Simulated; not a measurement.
# Si2Cl3, PBE: a self-consistent calculation at fixed positions

Program: an electronic-structure code (development build), plane waves with its own PAW datasets. The cell is a crystal's, with a point defect. It was generated, and needn't be a real material.

## Input

Lengths are in Å, energies in eV and positions fractional. Keys for the starting density, mixing and convergence are left out.

```yaml
crystal:
  lattice:
    - [5.616055, -0.047771, -0.053788]
    - [-0.047771, 5.607966, 0.001659]
    - [-0.035494, 0.001095, 3.670036]
  atoms:
    - { symbol: Si, position: [0.018471, 0.034674, 0.985499] }
    - { symbol: Si, position: [0.48408, 0.470219, 0.499628] }
    - { symbol: Cl, position: [0.179925, 0.769323, 0.473549] }
    - { symbol: Cl, position: [0.7011, 0.714373, 0.007617] }
    - { symbol: Cl, position: [0.753228, 0.20237, 0.477647] }
kpoints:
  mp_grid: { grid: [3, 3, 5], shift: [0.5, 0.0, 0.0] }
magnetization:
  spin_polarized: false
scf:
  occupations: { method: fermi_dirac }
  lower_state_search: "off"
hamiltonian:
  pseudopotentials: { kind: paw }
  xc: pbe
basis:
  ecutwfc: 420
```

## Result

- Free energy: -4510.1001 eV per cell, -902.0200 eV per atom (its zero depends on the PAW datasets)
- Energy extrapolated to zero smearing: -4510.0722 eV per cell
- Valence electrons: 29
- k-points at the start of the run: 23
- Spin: not polarised

Electrons near each atom are the smooth valence density's integral over a sphere (radii in Å: Si 1.40, Cl 1.28). The spheres may overlap, only waves up to 11 Å⁻¹ are summed, and the values aren't ionic charges.

| Atom | Electrons |
|---|---|
| Si 1 | 2.88 |
| Si 2 | 3.10 |
| Cl 3 | 6.25 |
| Cl 4 | 6.21 |
| Cl 5 | 6.33 |

Long-wave Fourier components of the smooth valence density, as its integral over the cell times exp(-iG·r), in electrons:

| h k l | d, Å | Re | Im |
|---|---|---|---|
| 1 0 0 | 5.615 | 0.77 | 5.31 |
| 0 1 0 | 5.607 | 1.03 | 4.69 |
| 1 -1 0 | 4.002 | -0.17 | -0.61 |
| 1 1 0 | 3.934 | 8.02 | 0.34 |
| 0 0 1 | 3.670 | -4.21 | -1.40 |
| 1 0 -1 | 3.099 | -0.76 | 3.23 |
| 0 1 1 | 3.071 | 0.04 | 3.25 |
| 0 1 -1 | 3.070 | -0.59 | 3.40 |
| 1 0 1 | 3.045 | -0.51 | 2.92 |
| 2 0 0 | 2.807 | -6.18 | -4.07 |
| 0 2 0 | 2.804 | -7.05 | -2.33 |
| 1 -1 -1 | 2.724 | 8.55 | 0.30 |
| 1 1 -1 | 2.701 | -8.39 | -2.99 |
| 1 -1 1 | 2.686 | 8.08 | 1.78 |

This state isn't known to be the ground state.
